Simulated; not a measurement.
# KO8AuS2, r2SCAN: a self-consistent calculation at fixed positions

Program: an electronic-structure code (development build), plane waves with its own PAW datasets. The cell is a known structure type with other elements put in, at an estimated volume, with no exact symmetry. It was generated, and needn't be a real material.

## Input

Lengths are in Å, energies in eV and positions fractional. Keys for the starting density, mixing and convergence are left out.

```yaml
crystal:
  lattice:
    - [0.03485046, 5.13841683, 0.07977439]
    - [5.08137503, -2.53324555, -0.11159762]
    - [3.20104905, -0.07906967, -6.46595589]
  atoms:
    - { symbol: K, position: [0.513026, 0.992457, 0.500891] }
    - { symbol: O, position: [0.675226, 0.359511, 0.073688] }
    - { symbol: O, position: [0.327796, 0.641742, 0.924398] }
    - { symbol: Au, position: [0.002381, 0.994628, 0.01308] }
    - { symbol: O, position: [0.368323, 0.237803, 0.785059] }
    - { symbol: O, position: [0.133608, 0.758352, 0.202862] }
    - { symbol: O, position: [0.625412, 0.757799, 0.213254] }
    - { symbol: O, position: [0.851342, 0.230757, 0.799102] }
    - { symbol: S, position: [0.702371, 0.427358, 0.835138] }
    - { symbol: S, position: [0.299398, 0.60351, 0.159309] }
    - { symbol: O, position: [0.865919, 0.718539, 0.672063] }
    - { symbol: O, position: [0.169221, 0.291589, 0.33624] }
kpoints:
  mp_grid: { grid: [4, 4, 3], shift: [0.0, 0.0, 0.5] }
magnetization:
  spin_polarized: false
scf:
  occupations: { method: fermi_dirac }
  lower_state_search: "off"
hamiltonian:
  pseudopotentials: { kind: paw }
  xc: r2scan
total_charge: -2
basis:
  ecutwfc: 500
```

## Result

- Free energy: -21042.9111 eV per cell, -1753.5759 eV per atom (its zero depends on the PAW datasets)
- Energy extrapolated to zero smearing: -21042.8755 eV per cell
- Valence electrons: 90
- k-points at the start of the run: 26
- Spin: not polarised

Electrons near each atom are the smooth valence density's integral over a sphere (radii in Å: K 1.40, O 0.95, Au 1.40, S 1.32). The spheres may overlap, only waves up to 11 Å⁻¹ are summed, and the values aren't ionic charges.

| Atom | Electrons |
|---|---|
| K 1 | 7.84 |
| O 2 | 5.79 |
| O 3 | 5.76 |
| Au 4 | 18.78 |
| O 5 | 5.78 |
| O 6 | 6.01 |
| O 7 | 5.88 |
| O 8 | 5.81 |
| S 9 | 8.38 |
| S 10 | 8.35 |
| O 11 | 6.03 |
| O 12 | 5.89 |

Long-wave Fourier components of the smooth valence density, as its integral over the cell times exp(-iG·r), in electrons:

| h k l | d, Å | Re | Im |
|---|---|---|---|
| 0 0 1 | 6.418 | 24.7 | -1.02 |
| 0 1 1 | 4.908 | 12.2 | -0.07 |
| 0 1 0 | 4.537 | 7.73 | 1.43 |
| 1 0 0 | 4.521 | 6.79 | -0.15 |
| 1 -1 0 | 4.420 | 9.10 | -0.57 |
| 1 -1 -1 | 4.157 | 3.41 | -0.13 |
| 1 0 1 | 4.102 | 3.64 | -0.69 |
| 0 1 2 | 3.471 | 31.2 | -2.42 |
| 1 0 -1 | 3.391 | 18.9 | 0.53 |
| 1 -1 1 | 3.278 | 17.2 | -2.36 |
| 0 0 2 | 3.209 | -0.07 | -1.82 |
| 0 1 -1 | 3.097 | -7.68 | 1.18 |
| 1 -1 -2 | 2.973 | 11.1 | 1.85 |
| 1 0 2 | 2.905 | 10.7 | -2.30 |

This state isn't known to be the ground state.
